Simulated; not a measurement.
# C3SiH5, revPBE0: a self-consistent calculation at fixed positions

Program: an electronic-structure code (development build), plane waves with its own PAW datasets. The system is an isolated atom, molecule or cluster in a periodic box.

## Input

Lengths are in Å, energies in eV and positions fractional. Keys for the starting density, mixing and convergence are left out.

```yaml
crystal:
  lattice:
    - [9.9297, 0.0, 0.0]
    - [0.0, 12.649722, 0.0]
    - [0.0, 0.0, 10.593627]
  atoms:
    - { symbol: C, position: [0.419685491, 0.354342441, 0.602668008] }
    - { symbol: C, position: [0.497307963, 0.419457994, 0.556517444] }
    - { symbol: Si, position: [0.614391585, 0.516925332, 0.485365597], spin: 1.0 }
    - { symbol: C, position: [0.552205831, 0.651230647, 0.518966972] }
    - { symbol: H, position: [0.355922997, 0.299085175, 0.642789108] }
    - { symbol: H, position: [0.621845953, 0.491094405, 0.357210892] }
    - { symbol: H, position: [0.644077003, 0.700914825, 0.528812161] }
    - { symbol: H, position: [0.491797473, 0.677631743, 0.441480043] }
    - { symbol: H, position: [0.498213362, 0.648857845, 0.604095179] }
kpoints:
  mp_grid: { grid: [1, 1, 1], shift: [0, 0, 0] }
magnetization:
  spin_polarized: true
scf:
  occupations: { method: gaussian, width: 0.031 }
hamiltonian:
  pseudopotentials: { kind: paw }
  xc: revpbe0
basis:
  ecutwfc: 420
```

## Result

- Free energy: -1470.4542 eV per cell, -163.3838 eV per atom (its zero depends on the PAW datasets)
- Valence electrons: 21
- k-points at the start of the run: 1
- Spin: collinear
- Total spin moment of the cell: about 1.0 μB

Electrons near each atom are the smooth valence density's integral over a sphere (radii in Å: C 1.06, Si 1.40, H 0.66). The spheres may overlap, only waves up to 11 Å⁻¹ are summed, and the values aren't ionic charges. The spin moments are the program's own, from other spheres that don't overlap.

| Atom | Electrons | Spin moment, μB |
|---|---|---|
| C 1 | 4.46 | 0.03 |
| C 2 | 4.37 | -0.02 |
| Si 3 | 4.04 | 0.05 |
| C 4 | 4.59 | 0.01 |
| H 5 | 0.91 | 0.00 |
| H 6 | 0.78 | 0.01 |
| H 7 | 0.84 | 0.00 |
| H 8 | 0.89 | 0.01 |
| H 9 | 0.92 | 0.00 |

Long-wave Fourier components of the smooth valence density, as its integral over the cell times exp(-iG·r), in electrons:

| h k l | d, Å | Re | Im |
|---|---|---|---|
| 0 1 0 | 12.650 | -14.3 | 0.11 |
| 0 0 1 | 10.594 | -17.9 | 4.16 |
| 1 0 0 | 9.930 | -17.3 | 2.29 |
| 0 1 1 | 8.122 | 14.6 | -3.13 |
| 0 1 -1 | 8.122 | 9.87 | 1.29 |
| 1 1 0 | 7.811 | 7.87 | -2.52 |
| 1 -1 0 | 7.811 | 15.6 | -2.05 |
| 1 0 1 | 7.245 | 16.7 | -6.02 |
| 1 0 -1 | 7.245 | 12.8 | 1.26 |
| 0 2 0 | 6.325 | 1.47 | 1.13 |
| 1 1 1 | 6.287 | -10.1 | 3.53 |
| 1 1 -1 | 6.287 | -3.58 | 2.37 |
| 1 -1 1 | 6.287 | -12.7 | 4.87 |
| 1 -1 -1 | 6.287 | -13.8 | -2.33 |

This state isn't known to be the ground state.
